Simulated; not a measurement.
# S2K2Pb2, a composed functional: a self-consistent calculation at fixed positions

Program: an electronic-structure code (development build), plane waves with its own PAW datasets. The cell is a known structure type with other elements put in, then strained and with its atoms displaced. It was generated, and needn't be a real material.

## Input

Lengths are in Å, energies in eV and positions fractional. Keys for the starting density, mixing and convergence are left out.

```yaml
crystal:
  lattice:
    - [4.741314, 0.001819, -0.000797]
    - [0.001819, 4.715754, -0.004383]
    - [-0.001299, -0.007143, 7.687707]
  atoms:
    - { symbol: S, position: [0.279951, 0.213497, 0.223618] }
    - { symbol: S, position: [0.755417, 0.759635, 0.788527] }
    - { symbol: K, position: [0.762978, 0.262337, 0.989154] }
    - { symbol: K, position: [0.177913, 0.769247, 0.008722] }
    - { symbol: Pb, position: [0.272839, 0.249524, 0.63724] }
    - { symbol: Pb, position: [0.741075, 0.753672, 0.355346] }
kpoints:
  mp_grid: { grid: [4, 4, 3], shift: [0.5, 0.5, 0.5] }
magnetization:
  spin_polarized: false
scf:
  occupations: { method: fermi_dirac }
  lower_state_search: "off"
hamiltonian:
  pseudopotentials: { kind: paw }
  xc:
    exchange: { pbe: { weight: 1.0, kappa: 0.892, mu: 0.2402 } }
    correlation: lda
basis:
  ecutwfc: 420
```

## Result

- Free energy: -29060.2894 eV per cell, -4843.3816 eV per atom (its zero depends on the PAW datasets)
- Energy extrapolated to zero smearing: -29060.2066 eV per cell
- Valence electrons: 58
- k-points at the start of the run: 24
- Spin: not polarised

Electrons near each atom are the smooth valence density's integral over a sphere (radii in Å: S 1.32, K 1.40, Pb 1.40). The spheres may overlap, only waves up to 11 Å⁻¹ are summed, and the values aren't ionic charges.

| Atom | Electrons |
|---|---|
| S 1 | 5.28 |
| S 2 | 5.32 |
| K 3 | 8.00 |
| K 4 | 8.04 |
| Pb 5 | 11.84 |
| Pb 6 | 11.85 |

Long-wave Fourier components of the smooth valence density, as its integral over the cell times exp(-iG·r), in electrons:

| h k l | d, Å | Re | Im |
|---|---|---|---|
| 0 0 1 | 7.688 | 2.44 | -0.33 |
| 1 0 0 | 4.741 | 0.76 | 0.88 |
| 0 1 0 | 4.716 | 1.87 | 0.13 |
| 1 0 -1 | 4.036 | -1.73 | 1.07 |
| 1 0 1 | 4.035 | 10.5 | 1.36 |
| 0 1 -1 | 4.023 | -7.41 | 1.53 |
| 0 1 1 | 4.016 | 8.09 | -0.23 |
| 0 0 2 | 3.844 | 1.44 | 0.51 |
| 1 1 0 | 3.345 | -12.2 | 1.98 |
| 1 -1 0 | 3.342 | 12.4 | -4.76 |
| 1 1 -1 | 3.069 | 19.6 | -0.03 |
| 1 -1 1 | 3.066 | -18.0 | -2.80 |
| 1 1 1 | 3.065 | 17.1 | 0.77 |
| 1 -1 -1 | 3.064 | -17.9 | -2.42 |

This state isn't known to be the ground state.
